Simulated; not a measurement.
# F6TlRb3, PBE with spin-orbit coupling: a self-consistent calculation at fixed positions

Program: an electronic-structure code (development build), plane waves with its own PAW datasets. The cell is a known structure type with other elements put in, then strained and with its atoms displaced. It was generated, and needn't be a real material.

## Input

Lengths are in Å, energies in eV and positions fractional. Keys for the starting density, mixing and convergence are left out.

```yaml
crystal:
  lattice:
    - [-0.066373, 6.618855, -0.020291]
    - [6.801194, -0.066373, -0.05217]
    - [3.404444, 3.290645, -4.80887]
  atoms:
    - { symbol: F, position: [0.018174, 0.263713, 0.999627] }
    - { symbol: F, position: [0.315656, 0.002346, 0.963027] }
    - { symbol: F, position: [0.01593, 0.724319, 0.986545] }
    - { symbol: F, position: [0.699465, 0.989537, 0.024299] }
    - { symbol: Tl, position: [0.002968, 0.991237, 0.965409] }
    - { symbol: F, position: [0.224734, 0.169811, 0.609805] }
    - { symbol: F, position: [0.792024, 0.776801, 0.394539] }
    - { symbol: Rb, position: [0.498647, 0.499597, 0.012532] }
    - { symbol: Rb, position: [0.702061, 0.227798, 0.533115] }
    - { symbol: Rb, position: [0.257089, 0.743153, 0.483694] }
kpoints:
  mp_grid: { grid: [4, 4, 4], shift: [0.5, 0.5, 0.0] }
magnetization:
  noncollinear: true
  spin_orbit: true
scf:
  occupations: { method: gaussian, width: 0.0768 }
hamiltonian:
  pseudopotentials: { kind: paw_fr }
  xc: pbe
basis:
  ecutwfc: 420
```

## Result

- Free energy: -26132.8523 eV per cell, -2613.2852 eV per atom (its zero depends on the PAW datasets)
- Energy extrapolated to zero smearing: -26132.8523 eV per cell
- Valence electrons: 82
- k-points at the start of the run: 32
- Spin: spinor wavefunctions, with every site's spin moment under 0.01 μB

Electrons near each atom are the smooth valence density's integral over a sphere (radii in Å: F 0.96, Tl 1.40, Rb 1.40). The spheres may overlap, only waves up to 11 Å⁻¹ are summed, and the values aren't ionic charges.

| Atom | Electrons |
|---|---|
| F 1 | 6.75 |
| F 2 | 6.77 |
| F 3 | 6.90 |
| F 4 | 6.84 |
| Tl 5 | 13.38 |
| F 6 | 6.94 |
| F 7 | 6.72 |
| Rb 8 | 7.43 |
| Rb 9 | 7.51 |
| Rb 10 | 7.46 |

Long-wave Fourier components of the smooth valence density, as its integral over the cell times exp(-iG·r), in electrons:

| h k l | d, Å | Re | Im |
|---|---|---|---|
| 0 1 1 | 5.579 | 20.1 | 4.58 |
| 0 1 0 | 5.498 | 20.2 | 1.62 |
| 1 0 1 | 5.455 | 20.6 | 1.11 |
| 1 0 0 | 5.422 | 12.5 | -1.86 |
| 1 -1 0 | 4.790 | 10.2 | -3.43 |
| 0 0 1 | 4.772 | 18.9 | 3.39 |
| 1 1 1 | 4.696 | 10.9 | 1.14 |
| 0 2 1 | 3.400 | 33.5 | 6.87 |
| 1 -1 -1 | 3.392 | 3.88 | 2.15 |
| 1 1 2 | 3.373 | 10.1 | 3.03 |
| 1 -1 1 | 3.370 | 11.4 | 2.66 |
| 1 1 0 | 3.322 | 5.14 | 1.36 |
| 2 0 1 | 3.309 | 34.0 | 0.18 |
| 1 -2 -1 | 2.913 | -12.6 | -0.39 |

This state isn't known to be the ground state.
